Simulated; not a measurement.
# O2N4H8C2, r2SCAN: a self-consistent calculation at fixed positions

Program: an electronic-structure code (development build), plane waves with its own PAW datasets. The cell is strained, with displaced atoms. It was generated, and needn't be a real material.

## Input

Lengths are in Å, energies in eV and positions fractional. Keys for the starting density, mixing and convergence are left out.

```yaml
crystal:
  lattice:
    - [5.886664, 0.172724, 0.020971]
    - [0.172724, 5.544514, -0.114633]
    - [0.017617, -0.096302, 4.495033]
  atoms:
    - { symbol: O, position: [0.991086, 0.510814, 0.598011] }
    - { symbol: O, position: [0.499546, 0.005022, 0.396732] }
    - { symbol: "N", position: [0.135297, 0.62236, 0.173162] }
    - { symbol: "N", position: [0.681318, 0.870898, 0.843289] }
    - { symbol: "N", position: [0.852394, 0.349637, 0.185583] }
    - { symbol: "N", position: [0.349008, 0.13939, 0.823376] }
    - { symbol: H, position: [0.260166, 0.751123, 0.289042] }
    - { symbol: H, position: [0.738372, 0.753015, 0.687034] }
    - { symbol: H, position: [0.761876, 0.250653, 0.265337] }
    - { symbol: H, position: [0.219643, 0.265782, 0.710412] }
    - { symbol: H, position: [0.161803, 0.658206, 0.970742] }
    - { symbol: H, position: [0.659016, 0.875811, 0.049839] }
    - { symbol: H, position: [0.842623, 0.363316, 0.958736] }
    - { symbol: H, position: [0.357757, 0.143792, 0.0539] }
    - { symbol: C, position: [0.999664, 0.497845, 0.339044] }
    - { symbol: C, position: [0.503596, 0.012993, 0.669308] }
kpoints:
  mp_grid: { grid: [3, 3, 4], shift: [0.5, 0.0, 0.0] }
magnetization:
  spin_polarized: false
scf:
  occupations: { method: fermi_dirac, width: 0.0402 }
  lower_state_search: "off"
hamiltonian:
  pseudopotentials: { kind: paw }
  xc: r2scan
basis:
  ecutwfc: 500
```

## Result

- Free energy: -3307.7477 eV per cell, -206.7342 eV per atom (its zero depends on the PAW datasets)
- Energy extrapolated to zero smearing: -3307.7477 eV per cell
- Valence electrons: 48
- k-points at the start of the run: 19
- Spin: not polarised

Electrons near each atom are the smooth valence density's integral over a sphere (radii in Å: O 0.95, N 1.02, H 0.66, C 1.06). The spheres may overlap, only waves up to 11 Å⁻¹ are summed, and the values aren't ionic charges.

| Atom | Electrons |
|---|---|
| O 1 | 6.17 |
| O 2 | 6.05 |
| N 3 | 5.60 |
| N 4 | 5.54 |
| N 5 | 5.71 |
| N 6 | 5.60 |
| H 7 | 0.72 |
| H 8 | 1.01 |
| H 9 | 1.27 |
| H 10 | 0.74 |
| H 11 | 1.07 |
| H 12 | 1.11 |
| H 13 | 0.93 |
| H 14 | 0.91 |
| C 15 | 5.94 |
| C 16 | 5.54 |

Long-wave Fourier components of the smooth valence density, as its integral over the cell times exp(-iG·r), in electrons:

| h k l | d, Å | Re | Im |
|---|---|---|---|
| 1 0 0 | 5.878 | 1.25 | 1.18 |
| 0 1 0 | 5.533 | 0.20 | -0.80 |
| 0 0 1 | 4.492 | -1.34 | -0.59 |
| 1 1 0 | 4.157 | -23.3 | 1.60 |
| 1 -1 0 | 3.912 | -21.9 | -0.38 |
| 1 0 1 | 3.585 | -0.10 | -5.46 |
| 0 1 -1 | 3.562 | 1.05 | -6.94 |
| 1 0 -1 | 3.553 | 0.07 | 5.91 |
| 0 1 1 | 3.417 | 0.25 | 6.75 |
| 1 1 -1 | 3.090 | 7.00 | 9.52 |
| 1 1 1 | 3.013 | 5.19 | -7.99 |
| 1 -1 1 | 3.005 | 7.39 | 11.0 |
| 2 0 0 | 2.939 | 5.34 | 0.94 |
| 1 -1 -1 | 2.899 | 5.58 | -8.73 |

This state isn't known to be the ground state.
